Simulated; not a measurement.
# Cs2Au6Mn2, a composed functional: a self-consistent calculation at fixed positions

Program: an electronic-structure code (development build), plane waves with its own PAW datasets. The cell is a known structure type with other elements put in, at an estimated volume. It was generated, and needn't be a real material.

## Input

Lengths are in Å, energies in eV and positions fractional. Keys for the starting density, mixing and convergence are left out.

```yaml
crystal:
  lattice:
    - [3.370065, 5.837123, 0.0]
    - [-3.370065, 5.837123, 0.0]
    - [0.0, 0.0, 5.618325]
  atoms:
    - { symbol: Cs, position: [0.3333, 0.3334, 0.75] }
    - { symbol: Cs, position: [0.6666, 0.6667, 0.25] }
    - { symbol: Au, position: [0.15754, 0.15754, 0.25] }
    - { symbol: Au, position: [0.84246, 0.31508, 0.75] }
    - { symbol: Au, position: [0.68492, 0.15754, 0.25] }
    - { symbol: Au, position: [0.84246, 0.84246, 0.75] }
    - { symbol: Au, position: [0.15754, 0.68492, 0.25] }
    - { symbol: Au, position: [0.31508, 0.84246, 0.75] }
    - { symbol: Mn, position: [0.0, 0.0, 0.0] }
    - { symbol: Mn, position: [0.0, 0.0, 0.5] }
kpoints:
  mp_grid: { grid: [2, 2, 2], shift: [0, 0, 0] }
magnetization:
  spin_polarized: false
scf:
  occupations: { method: methfessel_paxton, width: 0.015 }
hamiltonian:
  pseudopotentials: { kind: paw }
  xc: { preset: r2scan0, exx: 0.167 }
basis:
  ecutwfc: 500
```

## Result

The hybrid ran on the mesh above. Its free energy and density were then corrected to a 3×3×3 mesh, by adding the change that an r2SCAN run showed between the two meshes.

- Free energy: -98135.4746 eV per cell, -9813.5475 eV per atom (its zero depends on the PAW datasets)
- Valence electrons: 162
- k-points at the start of the run: 6
- Spin: not polarised

Electrons near each atom are the smooth valence density's integral over a sphere (radii in Å: Cs 1.40, Au 1.40, Mn 1.40). The spheres may overlap, only waves up to 11 Å⁻¹ are summed, and the values aren't ionic charges.

| Atom | Electrons |
|---|---|
| Cs 1 | 6.74 |
| Cs 2 | 6.74 |
| Au 3 | 18.10 |
| Au 4 | 18.08 |
| Au 5 | 18.08 |
| Au 6 | 18.10 |
| Au 7 | 18.08 |
| Au 8 | 18.08 |
| Mn 9 | 15.66 |
| Mn 10 | 15.66 |

Long-wave Fourier components of the smooth valence density, as its integral over the cell times exp(-iG·r), in electrons:

| h k l | d, Å | Re | Im |
|---|---|---|---|
| 0 1 0 | 5.837 | 43.7 | 0.00 |
| 1 0 0 | 5.837 | 43.7 | 0.00 |
| 1 1 0 | 5.837 | 43.7 | 0.00 |
| 0 1 1 | 4.048 | -13.5 | 0.00 |
| 0 1 -1 | 4.048 | 13.5 | 0.00 |
| 1 0 1 | 4.048 | -13.5 | 0.00 |
| 1 0 -1 | 4.048 | 13.5 | 0.00 |
| 1 1 1 | 4.048 | 13.4 | 0.00 |
| 1 1 -1 | 4.048 | -13.4 | 0.00 |
| 1 -1 0 | 3.370 | 4.42 | 0.00 |
| 1 2 0 | 3.370 | 4.33 | 0.00 |
| 2 1 0 | 3.370 | 4.33 | 0.00 |
| 0 2 0 | 2.919 | -16.2 | 0.00 |
| 2 0 0 | 2.919 | -16.2 | 0.00 |

This state isn't known to be the ground state.
